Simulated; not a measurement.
# Cs2Sc2Co2Se6B, r2SCAN: a self-consistent calculation at fixed positions

Program: an electronic-structure code (development build), plane waves with its own PAW datasets. The cell is a crystal's, with a point defect. It was generated, and needn't be a real material.

## Input

Lengths are in Å, energies in eV and positions fractional. Keys for the starting density, mixing and convergence are left out.

```yaml
crystal:
  lattice:
    - [4.013057, 0.123795, 0.022314]
    - [1.776717, -7.491112, 0.131018]
    - [-0.057993, 0.167807, -10.863984]
  atoms:
    - { symbol: Cs, position: [0.751865, 0.513325, 0.752994] }
    - { symbol: Cs, position: [0.273457, 0.478534, 0.254145] }
    - { symbol: Sc, position: [0.002367, 0.995728, 9.9e-05] }
    - { symbol: Sc, position: [0.982535, 0.997564, 0.492614] }
    - { symbol: Co, position: [0.449169, 0.090544, 0.75071] }
    - { symbol: Co, position: [0.546447, 0.914704, 0.244981] }
    - { symbol: Se, position: [0.377652, 0.248509, 0.949657] }
    - { symbol: Se, position: [0.5935, 0.753056, 0.461678] }
    - { symbol: Se, position: [0.616153, 0.759857, 0.041399] }
    - { symbol: Se, position: [0.366693, 0.246202, 0.546954] }
    - { symbol: Se, position: [0.055637, 0.87423, 0.755153] }
    - { symbol: Se, position: [0.938073, 0.121332, 0.250624] }
    - { symbol: B, position: [0.512432, 0.893892, 0.896972] }
kpoints:
  mp_grid: { grid: [5, 3, 2], shift: [0.5, 0.0, 0.5] }
magnetization:
  spin_polarized: false
scf:
  occupations: { method: fermi_dirac }
  lower_state_search: "off"
hamiltonian:
  pseudopotentials: { kind: paw }
  xc: r2scan
basis:
  ecutwfc: 500
```

## Result

- Free energy: -58951.0021 eV per cell, -4534.6925 eV per atom (its zero depends on the PAW datasets)
- Energy extrapolated to zero smearing: -58950.8126 eV per cell
- Valence electrons: 173
- k-points at the start of the run: 15
- Spin: not polarised

Electrons near each atom are the smooth valence density's integral over a sphere (radii in Å: Cs 1.40, Sc 1.40, Co 1.39, Se 1.40, B 1.15). The spheres may overlap, only waves up to 11 Å⁻¹ are summed, and the values aren't ionic charges.

| Atom | Electrons |
|---|---|
| Cs 1 | 6.72 |
| Cs 2 | 6.72 |
| Sc 3 | 9.53 |
| Sc 4 | 9.31 |
| Co 5 | 16.47 |
| Co 6 | 16.31 |
| Se 7 | 15.04 |
| Se 8 | 15.05 |
| Se 9 | 15.34 |
| Se 10 | 15.07 |
| Se 11 | 15.04 |
| Se 12 | 15.07 |
| B 13 | 2.83 |

Long-wave Fourier components of the smooth valence density, as its integral over the cell times exp(-iG·r), in electrons:

| h k l | d, Å | Re | Im |
|---|---|---|---|
| 0 0 1 | 10.859 | 2.93 | 2.86 |
| 0 1 0 | 7.540 | 57.4 | 1.27 |
| 0 1 -1 | 6.288 | -6.91 | 1.92 |
| 0 1 1 | 6.103 | 12.6 | 1.66 |
| 0 0 2 | 5.430 | -4.79 | 3.90 |
| 0 1 -2 | 4.474 | -15.0 | 1.19 |
| 0 1 2 | 4.341 | -16.0 | 3.97 |
| 1 0 0 | 3.933 | -28.3 | -1.80 |
| 1 1 0 | 3.815 | -25.5 | -1.10 |
| 0 2 0 | 3.770 | -13.0 | 3.49 |
| 1 0 -1 | 3.703 | -18.5 | 2.05 |
| 1 0 1 | 3.694 | 17.0 | 0.38 |
| 1 1 -1 | 3.622 | 15.0 | 4.00 |
| 0 0 3 | 3.620 | -4.18 | 3.35 |

This state isn't known to be the ground state.
